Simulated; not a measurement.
# BaO2, a composed functional: a self-consistent calculation at fixed positions

Program: an electronic-structure code (development build), plane waves with its own PAW datasets. The cell is a known structure type with other elements put in, at an estimated volume. It was generated, and needn't be a real material.

## Input

Lengths are in Å, energies in eV and positions fractional. Keys for the starting density, mixing and convergence are left out.

```yaml
crystal:
  lattice:
    - [0.0, 3.031839, 3.031839]
    - [3.031839, 0.0, 3.031839]
    - [3.031839, 3.031839, 0.0]
  atoms:
    - { symbol: Ba, position: [0.0, 0.0, 0.0] }
    - { symbol: O, position: [0.25, 0.25, 0.25] }
    - { symbol: O, position: [0.75, 0.75, 0.75] }
kpoints:
  mp_grid: { grid: [5, 5, 5], shift: [0.0, 0.0, 0.0] }
magnetization:
  spin_polarized: false
scf:
  occupations: { method: gaussian, width: 0.0821 }
  lower_state_search: "off"
hamiltonian:
  pseudopotentials: { kind: paw }
  xc: { exchange: { b88: 0.29, pbe: 0.71 }, correlation: pbesol }
basis:
  ecutwfc: 420
```

## Result

- Free energy: -7103.5908 eV per cell, -2367.8636 eV per atom (its zero depends on the PAW datasets)
- Energy extrapolated to zero smearing: -7103.5737 eV per cell
- Valence electrons: 22
- k-points at the start of the run: 10
- Spin: not polarised

Electrons near each atom are the smooth valence density's integral over a sphere (radii in Å: Ba 1.40, O 0.95). The spheres may overlap, only waves up to 11 Å⁻¹ are summed, and the values aren't ionic charges.

| Atom | Electrons |
|---|---|
| Ba 1 | 7.44 |
| O 2 | 5.40 |
| O 3 | 5.40 |

Long-wave Fourier components of the smooth valence density, as the integral over the cell of the density times exp(-iG·r), in electrons:

| h k l | d, Å | Re | Im |
|---|---|---|---|
| 0 0 1 | 3.501 | 4.49 | 0.00 |
| 0 1 0 | 3.501 | 4.49 | 0.00 |
| 1 0 0 | 3.501 | 4.49 | 0.00 |
| 1 1 1 | 3.501 | 4.49 | 0.00 |
| 0 1 1 | 3.032 | -5.41 | 0.00 |
| 1 0 1 | 3.032 | -5.41 | 0.00 |
| 1 1 0 | 3.032 | -5.41 | 0.00 |
| 0 1 -1 | 2.144 | 7.80 | 0.00 |
| 1 0 -1 | 2.144 | 7.80 | 0.00 |
| 1 1 2 | 2.144 | 7.80 | 0.00 |
| 1 2 1 | 2.144 | 7.80 | 0.00 |
| 1 -1 0 | 2.144 | 7.80 | 0.00 |
| 2 1 1 | 2.144 | 7.80 | 0.00 |
| 0 1 2 | 1.828 | 0.51 | 0.00 |

This state isn't known to be the ground state.
